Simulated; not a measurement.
# SrF6Cr, r2SCAN +U: a self-consistent calculation at fixed positions

Program: an electronic-structure code (development build), plane waves with its own PAW datasets. The cell is strained, with displaced atoms. It was generated, and needn't be a real material.

## Input

Lengths are in Å, energies in eV and positions fractional. Keys for the starting density, mixing and convergence are left out.

```yaml
crystal:
  lattice:
    - [3.629609, 2.096203, 2.336884]
    - [-3.629485, 2.095453, 2.337363]
    - [-0.000587, -4.193187, 2.338497]
  atoms:
    - { symbol: Sr, position: [0.499318, 0.492356, 0.520462] }
    - { symbol: F, position: [0.29017, 0.879163, 0.279744] }
    - { symbol: F, position: [0.232947, 0.234981, 0.87817] }
    - { symbol: F, position: [0.874783, 0.283905, 0.267526] }
    - { symbol: F, position: [0.713244, 0.14182, 0.745983] }
    - { symbol: F, position: [0.127494, 0.722868, 0.75825] }
    - { symbol: F, position: [0.724796, 0.741434, 0.127047] }
    - { symbol: Cr, position: [0.041655, 0.969187, 0.012399] }
kpoints:
  mp_grid: { grid: [4, 4, 4], shift: [0.0, 0.0, 0.0] }
magnetization:
  spin_polarized: true
scf:
  occupations: { method: fermi_dirac, width: 0.0312 }
hamiltonian:
  pseudopotentials: { kind: paw }
  xc: r2scan
  hubbard:
    projectors: all-electron-ortho-atomic
    sites: [{ species: Cr, l: d, u_eff: 4.81 }]
basis:
  ecutwfc: 500
```

## Result

- Free energy: -11800.0272 eV per cell, -1475.0034 eV per atom (its zero depends on the PAW datasets)
- Energy extrapolated to zero smearing: -11800.0271 eV per cell
- Valence electrons: 66
- k-points at the start of the run: 36
- Spin: collinear
- Total spin moment of the cell: about 2.0 μB

Electrons near each atom are the smooth valence density's integral over a sphere (radii in Å: Sr 1.40, F 0.96, Cr 1.40). The spheres may overlap, only waves up to 11 Å⁻¹ are summed, and the values aren't ionic charges. The spin moments are the program's own, from other spheres that don't overlap.

| Atom | Electrons | Spin moment, μB |
|---|---|---|
| Sr 1 | 7.93 | 0.00 |
| F 2 | 6.77 | -0.01 |
| F 3 | 6.77 | -0.06 |
| F 4 | 6.70 | -0.04 |
| F 5 | 6.70 | -0.05 |
| F 6 | 6.81 | 0.01 |
| F 7 | 6.70 | -0.07 |
| Cr 8 | 14.94 | 1.71 |

Eigenvalues of the Hubbard occupation matrices (spin up; spin down):

- Cr 8 3d: 0.32 0.35 0.36 0.97 0.97; 0.11 0.12 0.15 0.24 0.27

Long-wave Fourier components of the smooth valence density, as its integral over the cell times exp(-iG·r), in electrons:

| h k l | d, Å | Re | Im |
|---|---|---|---|
| 0 0 1 | 4.683 | 11.7 | -0.05 |
| 0 1 0 | 4.681 | 10.7 | 1.17 |
| 1 0 0 | 4.681 | 9.65 | -2.74 |
| 1 0 -1 | 3.631 | 9.88 | -2.08 |
| 0 1 -1 | 3.630 | 9.06 | 3.47 |
| 1 -1 0 | 3.630 | 5.87 | -4.59 |
| 0 1 1 | 3.063 | 18.2 | 1.28 |
| 1 0 1 | 3.062 | 18.1 | -2.56 |
| 1 1 0 | 3.062 | 15.5 | -3.32 |
| 1 -1 -1 | 2.869 | 11.4 | -2.79 |
| 1 1 -1 | 2.869 | 14.0 | -1.95 |
| 1 -1 1 | 2.869 | 13.2 | -3.77 |
| 0 0 2 | 2.341 | -7.44 | 0.97 |
| 0 2 0 | 2.340 | -8.26 | 2.26 |

This state isn't known to be the ground state.
